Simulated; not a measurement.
# P2K4Be, Hartree-Fock: a self-consistent calculation at fixed positions

Program: an electronic-structure code (development build), plane waves with its own PAW datasets. The cell matches entry 8104383 of the Crystallography Open Database, at 1.048 times its volume per atom.

## Input

Lengths are in Å, energies in eV and positions fractional. Keys for the starting density, mixing and convergence are left out.

```yaml
crystal:
  lattice:
    - [5.676743, 0.0, 0.0]
    - [-2.838372, 4.916204, 0.0]
    - [0.0, -3.277466, 8.510371]
  atoms:
    - { symbol: P, position: [0.07885, 0.1577, 0.23655] }
    - { symbol: P, position: [0.92115, 0.8423, 0.76345] }
    - { symbol: K, position: [0.37662, 0.75324, 0.12986] }
    - { symbol: K, position: [0.62338, 0.24676, 0.87014] }
    - { symbol: K, position: [0.20862, 0.41724, 0.62586] }
    - { symbol: K, position: [0.79138, 0.58276, 0.37414] }
    - { symbol: Be, position: [0.0, 0.0, 0.0] }
kpoints:
  mp_grid: { grid: [3, 3, 1], shift: [0, 0, 0] }
magnetization:
  spin_polarized: false
scf:
  occupations: { method: fermi_dirac }
hamiltonian:
  pseudopotentials: { kind: paw }
  xc: hf
basis:
  ecutwfc: 420
```

## Result

The hybrid ran on the mesh above. Its free energy and density were then corrected to a 4×4×2 mesh, by adding the change that a PBE run showed between the two meshes.

- Free energy: -7666.0634 eV per cell, -1095.1519 eV per atom (its zero depends on the PAW datasets)
- Valence electrons: 48
- k-points at the start of the run: 4
- Spin: not polarised

Electrons near each atom are the smooth valence density's integral over a sphere (radii in Å: P 1.39, K 1.40, Be 1.31). The spheres may overlap, only waves up to 11 Å⁻¹ are summed, and the values aren't ionic charges.

| Atom | Electrons |
|---|---|
| P 1 | 4.48 |
| P 2 | 4.48 |
| K 3 | 7.82 |
| K 4 | 7.82 |
| K 5 | 7.82 |
| K 6 | 7.82 |
| Be 7 | 2.08 |

Long-wave Fourier components of the smooth valence density, as its integral over the cell times exp(-iG·r), in electrons:

| h k l | d, Å | Re | Im |
|---|---|---|---|
| 0 0 1 | 8.510 | 2.18 | 0.00 |
| 0 1 -1 | 4.827 | 1.62 | 0.00 |
| 1 0 0 | 4.827 | 1.63 | 0.00 |
| 1 -1 0 | 4.827 | 1.63 | 0.00 |
| 0 1 0 | 4.588 | -6.26 | 0.00 |
| 1 0 -1 | 4.588 | -6.27 | 0.00 |
| 1 -1 1 | 4.588 | -6.27 | 0.00 |
| 0 0 2 | 4.255 | -6.79 | 0.00 |
| 0 1 -2 | 3.895 | -7.55 | 0.00 |
| 1 0 1 | 3.895 | -7.54 | 0.00 |
| 1 -1 -1 | 3.895 | -7.54 | 0.00 |
| 0 1 1 | 3.542 | 16.4 | 0.00 |
| 1 0 -2 | 3.542 | 16.4 | 0.00 |
| 1 -1 2 | 3.542 | 16.4 | 0.00 |

This state isn't known to be the ground state.
